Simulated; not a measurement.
# Cr2O6B2SnAuMg, r2SCAN: a self-consistent calculation at fixed positions

Program: an electronic-structure code (development build), plane waves with its own PAW datasets. The cell is a stack of two films. It was generated, and needn't be a real material.

## Input

Lengths are in Å, energies in eV and positions fractional. Keys for the starting density, mixing and convergence are left out.

```yaml
crystal:
  lattice:
    - [4.533977, -0.107852, -0.11998]
    - [2.36039, -3.870276, -0.136126]
    - [-0.248838, 0.182336, 9.301176]
  atoms:
    - { symbol: Cr, position: [0.904342, 0.097371, 0.320179] }
    - { symbol: Cr, position: [0.587284, 0.74261, 0.066201] }
    - { symbol: O, position: [0.233697, 0.130052, 0.194965] }
    - { symbol: O, position: [0.930202, 0.722342, 0.184474] }
    - { symbol: O, position: [0.542534, 0.411703, 0.183911] }
    - { symbol: O, position: [0.562466, 0.069802, 0.449843] }
    - { symbol: O, position: [0.882311, 0.428519, 0.446258] }
    - { symbol: O, position: [0.269222, 0.751778, 0.449741] }
    - { symbol: B, position: [0.226852, 0.440951, 0.189627] }
    - { symbol: B, position: [0.577543, 0.758216, 0.443394] }
    - { symbol: Sn, position: [0.333981, 0.155383, 0.650088] }
    - { symbol: Au, position: [0.680604, 0.510454, 0.75069] }
    - { symbol: Mg, position: [0.023055, 0.813431, 0.845802] }
kpoints:
  mp_grid: { grid: [5, 5, 2], shift: [0.0, 0.5, 0.0] }
magnetization:
  spin_polarized: false
scf:
  occupations: { method: fermi_dirac }
  lower_state_search: "off"
hamiltonian:
  pseudopotentials: { kind: paw }
  xc: r2scan
basis:
  ecutwfc: 500
```

## Result

- Free energy: -31618.5108 eV per cell, -2432.1931 eV per atom (its zero depends on the PAW datasets)
- Energy extrapolated to zero smearing: -31618.3109 eV per cell
- Valence electrons: 113
- k-points at the start of the run: 26
- Spin: not polarised

Electrons near each atom are the smooth valence density's integral over a sphere (radii in Å: Cr 1.40, O 0.95, B 1.15, Sn 1.40, Au 1.40, Mg 1.40). The spheres may overlap, only waves up to 11 Å⁻¹ are summed, and the values aren't ionic charges.

| Atom | Electrons |
|---|---|
| Cr 1 | 14.26 |
| Cr 2 | 13.63 |
| O 3 | 5.91 |
| O 4 | 6.11 |
| O 5 | 5.95 |
| O 6 | 5.92 |
| O 7 | 5.93 |
| O 8 | 5.84 |
| B 9 | 5.85 |
| B 10 | 5.23 |
| Sn 11 | 12.33 |
| Au 12 | 18.02 |
| Mg 13 | 8.96 |

Long-wave Fourier components of the smooth valence density, as its integral over the cell times exp(-iG·r), in electrons:

| h k l | d, Å | Re | Im |
|---|---|---|---|
| 0 0 1 | 9.286 | -7.26 | -6.14 |
| 0 0 2 | 4.643 | -19.7 | -3.49 |
| 1 1 0 | 3.974 | 1.59 | -16.7 |
| 1 0 0 | 3.814 | -5.95 | 12.6 |
| 0 1 0 | 3.811 | -0.46 | 5.02 |
| 1 1 -1 | 3.742 | -6.71 | 4.18 |
| 0 1 -1 | 3.573 | -4.26 | 29.1 |
| 1 1 1 | 3.570 | 4.58 | -4.57 |
| 1 0 -1 | 3.559 | -2.07 | 11.7 |
| 1 0 1 | 3.498 | -1.77 | -2.00 |
| 0 1 1 | 3.480 | -9.67 | 6.33 |
| 1 1 -2 | 3.121 | -2.98 | -22.2 |
| 0 0 3 | 3.095 | -9.35 | -21.2 |
| 0 1 -2 | 3.002 | 9.31 | 5.18 |

This state isn't known to be the ground state.
